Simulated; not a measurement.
# Co2Ta2Sn2YS, a composed functional: a self-consistent calculation at fixed positions

Program: an electronic-structure code (development build), plane waves with its own PAW datasets. The cell is a stack of two films. It was generated, and needn't be a real material.

## Input

Lengths are in Å, energies in eV and positions fractional. Keys for the starting density, mixing and convergence are left out.

```yaml
crystal:
  lattice:
    - [4.070183, 0.017462, -0.073409]
    - [2.019969, -3.516992, -0.050528]
    - [-0.204264, 0.044415, 11.273345]
  atoms:
    - { symbol: Co, position: [0.530697, 0.255534, 0.247503] }
    - { symbol: Co, position: [0.835995, 0.59277, 0.584485] }
    - { symbol: Ta, position: [0.869382, 0.570037, 0.089337] }
    - { symbol: Ta, position: [0.159646, 0.94444, 0.41051] }
    - { symbol: Sn, position: [0.184318, 0.90821, 0.164086] }
    - { symbol: Sn, position: [0.507627, 0.22229, 0.493208] }
    - { symbol: "Y", position: [0.294745, 0.444128, 0.759621] }
    - { symbol: S, position: [0.959332, 0.119013, 0.886863] }
kpoints:
  mp_grid: { grid: [5, 5, 2], shift: [0.0, 0.5, 0.5] }
magnetization:
  spin_polarized: false
scf:
  occupations: { method: fermi_dirac }
  lower_state_search: "off"
hamiltonian:
  pseudopotentials: { kind: paw }
  xc: { exchange: r2scan, correlation: pbe }
basis:
  ecutwfc: 500
```

## Result

- Free energy: -46982.5109 eV per cell, -5872.8139 eV per atom (its zero depends on the PAW datasets)
- Energy extrapolated to zero smearing: -46982.3707 eV per cell
- Valence electrons: 105
- k-points at the start of the run: 25
- Spin: not polarised

Electrons near each atom are the smooth valence density's integral over a sphere (radii in Å: Co 1.39, Ta 1.40, Sn 1.40, Y 1.40, S 1.32). The spheres may overlap, only waves up to 11 Å⁻¹ are summed, and the values aren't ionic charges.

| Atom | Electrons |
|---|---|
| Co 1 | 16.78 |
| Co 2 | 16.72 |
| Ta 3 | 11.27 |
| Ta 4 | 11.34 |
| Sn 5 | 13.11 |
| Sn 6 | 13.02 |
| Y 7 | 8.88 |
| S 8 | 5.41 |

Long-wave Fourier components of the smooth valence density, as its integral over the cell times exp(-iG·r), in electrons:

| h k l | d, Å | Re | Im |
|---|---|---|---|
| 0 0 1 | 11.268 | -15.7 | -19.4 |
| 0 0 2 | 5.634 | -0.57 | -17.7 |
| 0 0 3 | 3.756 | -22.9 | 6.55 |
| 1 0 0 | 3.537 | -0.90 | 0.30 |
| 0 1 0 | 3.526 | -5.48 | -8.72 |
| 1 1 0 | 3.510 | -1.10 | 8.41 |
| 1 0 -1 | 3.401 | 13.5 | -13.9 |
| 1 1 -1 | 3.385 | 3.53 | 8.05 |
| 0 1 -1 | 3.373 | 8.63 | 19.3 |
| 0 1 1 | 3.357 | -4.96 | -12.3 |
| 1 0 1 | 3.349 | 2.09 | 4.98 |
| 1 1 1 | 3.318 | 10.3 | -18.9 |
| 1 0 -2 | 3.033 | -1.02 | 18.9 |
| 1 1 -2 | 3.028 | -5.23 | -29.3 |

This state isn't known to be the ground state.
